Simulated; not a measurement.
# Pt5AsCe, a composed functional +U: a self-consistent calculation at fixed positions

Program: an electronic-structure code (development build), plane waves with its own PAW datasets. The cell is a known structure type with other elements put in, then strained and with its atoms displaced. It was generated, and needn't be a real material.

## Input

Lengths are in Å, energies in eV and positions fractional. Keys for the starting density, mixing and convergence are left out.

```yaml
crystal:
  lattice:
    - [4.243232, -0.018236, 0.009497]
    - [-0.018236, 4.25576, -0.010983]
    - [0.017134, -0.019816, 7.671197]
  atoms:
    - { symbol: Pt, position: [0.964858, 0.528618, 0.24803] }
    - { symbol: Pt, position: [0.520454, 0.013015, 0.285733] }
    - { symbol: Pt, position: [0.0419, 0.505184, 0.731241] }
    - { symbol: Pt, position: [0.497811, 0.053837, 0.705996] }
    - { symbol: Pt, position: [0.970683, 0.008063, 0.016389] }
    - { symbol: As, position: [0.976627, 0.01023, 0.461915] }
    - { symbol: Ce, position: [0.46809, 0.505569, 0.014823] }
kpoints:
  mp_grid: { grid: [4, 4, 3], shift: [0.0, 0.5, 0.5] }
magnetization:
  spin_polarized: false
scf:
  occupations: { method: fermi_dirac }
hamiltonian:
  pseudopotentials: { kind: paw }
  xc: { exchange: rpw86, correlation: pbe }
  hubbard:
    projectors: all-electron-ortho-atomic
    sites: [{ species: As, l: p, u_eff: 3.57 }]
basis:
  ecutwfc: 420
```

## Result

- Free energy: -74528.5097 eV per cell, -10646.9300 eV per atom (its zero depends on the PAW datasets)
- Energy extrapolated to zero smearing: -74528.4091 eV per cell
- Valence electrons: 117
- k-points at the start of the run: 24
- Spin: not polarised

Electrons near each atom are the smooth valence density's integral over a sphere (radii in Å: Pt 1.40, As 1.40, Ce 1.40). The spheres may overlap, only waves up to 11 Å⁻¹ are summed, and the values aren't ionic charges.

| Atom | Electrons |
|---|---|
| Pt 1 | 17.05 |
| Pt 2 | 17.03 |
| Pt 3 | 16.78 |
| Pt 4 | 16.74 |
| Pt 5 | 16.95 |
| As 6 | 14.18 |
| Ce 7 | 9.50 |

Eigenvalues of the Hubbard occupation matrices (for one spin):

- As 6 4p: 0.54 0.60 0.60

Long-wave Fourier components of the smooth valence density, as its integral over the cell times exp(-iG·r), in electrons:

| h k l | d, Å | Re | Im |
|---|---|---|---|
| 0 0 1 | 7.671 | 3.10 | -6.21 |
| 0 1 0 | 4.256 | 17.9 | -4.02 |
| 1 0 0 | 4.243 | 17.6 | 3.85 |
| 0 0 2 | 3.836 | -19.3 | -3.15 |
| 0 1 -1 | 3.729 | -13.9 | 5.98 |
| 1 0 1 | 3.720 | 9.12 | -3.91 |
| 0 1 1 | 3.713 | -4.42 | -2.69 |
| 1 0 -1 | 3.706 | -7.69 | 3.12 |
| 1 -1 0 | 3.018 | -16.9 | 0.73 |
| 1 1 0 | 2.992 | -16.8 | 11.5 |
| 0 1 -2 | 2.856 | 18.3 | -4.54 |
| 1 0 2 | 2.852 | 11.1 | 3.05 |
| 0 1 2 | 2.842 | 16.1 | 5.70 |
| 1 0 -2 | 2.839 | 14.3 | 0.09 |

This state isn't known to be the ground state.
